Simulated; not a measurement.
# Nb2N2, r2SCAN with spin-orbit coupling: a self-consistent calculation at fixed positions

Program: an electronic-structure code (development build), plane waves with its own PAW datasets. The cell is strained, with displaced atoms. It was generated, and needn't be a real material.

## Input

Lengths are in Å, energies in eV and positions fractional. Keys for the starting density, mixing and convergence are left out.

```yaml
crystal:
  lattice:
    - [-2.122362, -0.047051, 2.169226]
    - [2.273896, -0.039109, 2.32076]
    - [0.007942, 4.284933, -0.08616]
  atoms:
    - { symbol: Nb, position: [0.977903, 0.994414, 0.999495], spin: 1, spin_axis: [0.00185, 0.9998, -0.0201] }
    - { symbol: Nb, position: [0.516037, 0.529498, 0.501466], spin: 1, spin_axis: [0.00185, 0.9998, -0.0201] }
    - { symbol: "N", position: [0.021777, 0.9946, 0.517188] }
    - { symbol: "N", position: [0.516838, 0.490994, 0.990955] }
kpoints:
  mp_grid: { grid: [6, 6, 4], shift: [0.0, 0.5, 0.0] }
magnetization:
  noncollinear: true
  spin_orbit: true
scf:
  occupations: { method: gaussian, width: 0.2792 }
hamiltonian:
  pseudopotentials: { kind: paw_fr }
  xc: r2scan
basis:
  ecutwfc: 500
```

## Result

- Free energy: -9890.3063 eV per cell, -2472.5766 eV per atom (its zero depends on the PAW datasets)
- Energy extrapolated to zero smearing: -9890.2712 eV per cell
- Valence electrons: 36
- k-points at the start of the run: 144
- Spin: spinor wavefunctions, with every site's spin moment under 0.01 μB

Electrons near each atom are the smooth valence density's integral over a sphere (radii in Å: Nb 1.40, N 1.02). The spheres may overlap, only waves up to 11 Å⁻¹ are summed, and the values aren't ionic charges.

| Atom | Electrons |
|---|---|
| Nb 1 | 11.82 |
| Nb 2 | 11.81 |
| N 3 | 5.15 |
| N 4 | 5.15 |

Long-wave Fourier components of the smooth valence density, as the integral over the cell of the density times exp(-iG·r), in electrons:

| h k l | d, Å | Re | Im |
|---|---|---|---|
| 0 0 1 | 4.282 | 0.02 | 0.80 |
| 0 1 0 | 3.248 | 0.14 | 1.58 |
| 1 0 0 | 3.033 | -0.05 | 1.57 |
| 0 1 -1 | 2.619 | 5.38 | -1.28 |
| 0 1 1 | 2.558 | 5.13 | -0.99 |
| 1 0 -1 | 2.512 | 4.99 | 0.81 |
| 1 0 1 | 2.440 | 4.76 | 1.01 |
| 1 1 0 | 2.240 | 13.9 | -0.88 |
| 1 -1 0 | 2.194 | 13.6 | 0.02 |
| 0 0 2 | 2.141 | 13.0 | -0.29 |
| 1 1 -1 | 2.018 | 0.07 | 1.43 |
| 1 -1 -1 | 1.957 | -0.05 | -0.33 |
| 1 1 1 | 1.953 | 0.15 | 2.12 |
| 1 -1 1 | 1.948 | 0.06 | 0.48 |

This state isn't known to be the ground state.
